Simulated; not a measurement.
# Sn6Eu2, PBE: a self-consistent calculation at fixed positions

Program: an electronic-structure code (development build), plane waves with its own PAW datasets. The cell is a known structure type with other elements put in, then strained and with its atoms displaced. It was generated, and needn't be a real material.

## Input

Lengths are in Å, energies in eV and positions fractional. Keys for the starting density, mixing and convergence are left out.

```yaml
crystal:
  lattice:
    - [4.177094, -0.050197, -0.011063]
    - [2.237807, -12.858966, 0.111653]
    - [0.011104, 0.039555, -4.14234]
  atoms:
    - { symbol: Sn, position: [0.006514, 0.860873, 0.251332] }
    - { symbol: Sn, position: [0.867265, 0.139696, 0.758912] }
    - { symbol: Sn, position: [0.212422, 0.407528, 0.737683] }
    - { symbol: Sn, position: [0.617133, 0.58775, 0.249578] }
    - { symbol: Eu, position: [0.089605, 0.660714, 0.749396] }
    - { symbol: Eu, position: [0.757638, 0.336971, 0.251919] }
    - { symbol: Sn, position: [0.350395, 0.138352, 0.248904] }
    - { symbol: Sn, position: [0.503613, 0.860975, 0.751547] }
kpoints:
  mp_grid: { grid: [5, 2, 4], shift: [0.0, 0.5, 0.5] }
magnetization:
  spin_polarized: false
scf:
  occupations: { method: fermi_dirac }
  lower_state_search: "off"
hamiltonian:
  pseudopotentials: { kind: paw }
  xc: pbe
basis:
  ecutwfc: 420
```

## Result

- Free energy: -53665.6885 eV per cell, -6708.2111 eV per atom (its zero depends on the PAW datasets)
- Energy extrapolated to zero smearing: -53664.8508 eV per cell
- Valence electrons: 118
- k-points at the start of the run: 20
- Spin: not polarised

Electrons near each atom are the smooth valence density's integral over a sphere (radii in Å: Sn 1.40, Eu 1.40). The spheres may overlap, only waves up to 11 Å⁻¹ are summed, and the values aren't ionic charges.

| Atom | Electrons |
|---|---|
| Sn 1 | 12.25 |
| Sn 2 | 12.26 |
| Sn 3 | 12.29 |
| Sn 4 | 12.28 |
| Eu 5 | 14.84 |
| Eu 6 | 14.86 |
| Sn 7 | 12.24 |
| Sn 8 | 12.24 |

Long-wave Fourier components of the smooth valence density, as its integral over the cell times exp(-iG·r), in electrons:

| h k l | d, Å | Re | Im |
|---|---|---|---|
| 0 1 0 | 12.829 | -5.33 | -0.46 |
| 0 2 0 | 6.415 | -11.3 | 0.12 |
| 0 3 0 | 4.277 | -8.64 | 0.64 |
| 0 0 1 | 4.142 | -0.32 | -0.05 |
| 1 1 0 | 4.138 | 5.65 | 1.23 |
| 1 0 0 | 4.106 | 6.47 | 1.69 |
| 0 1 -1 | 3.963 | 10.5 | 0.08 |
| 0 1 1 | 3.920 | -8.15 | 0.03 |
| 1 2 0 | 3.788 | -8.79 | -3.92 |
| 1 -1 0 | 3.718 | -6.73 | -2.97 |
| 0 2 -1 | 3.510 | -3.08 | -0.96 |
| 0 2 1 | 3.450 | 2.42 | -1.66 |
| 1 3 0 | 3.277 | -4.99 | -3.40 |
| 0 4 0 | 3.207 | -55.4 | -1.03 |

This state isn't known to be the ground state.
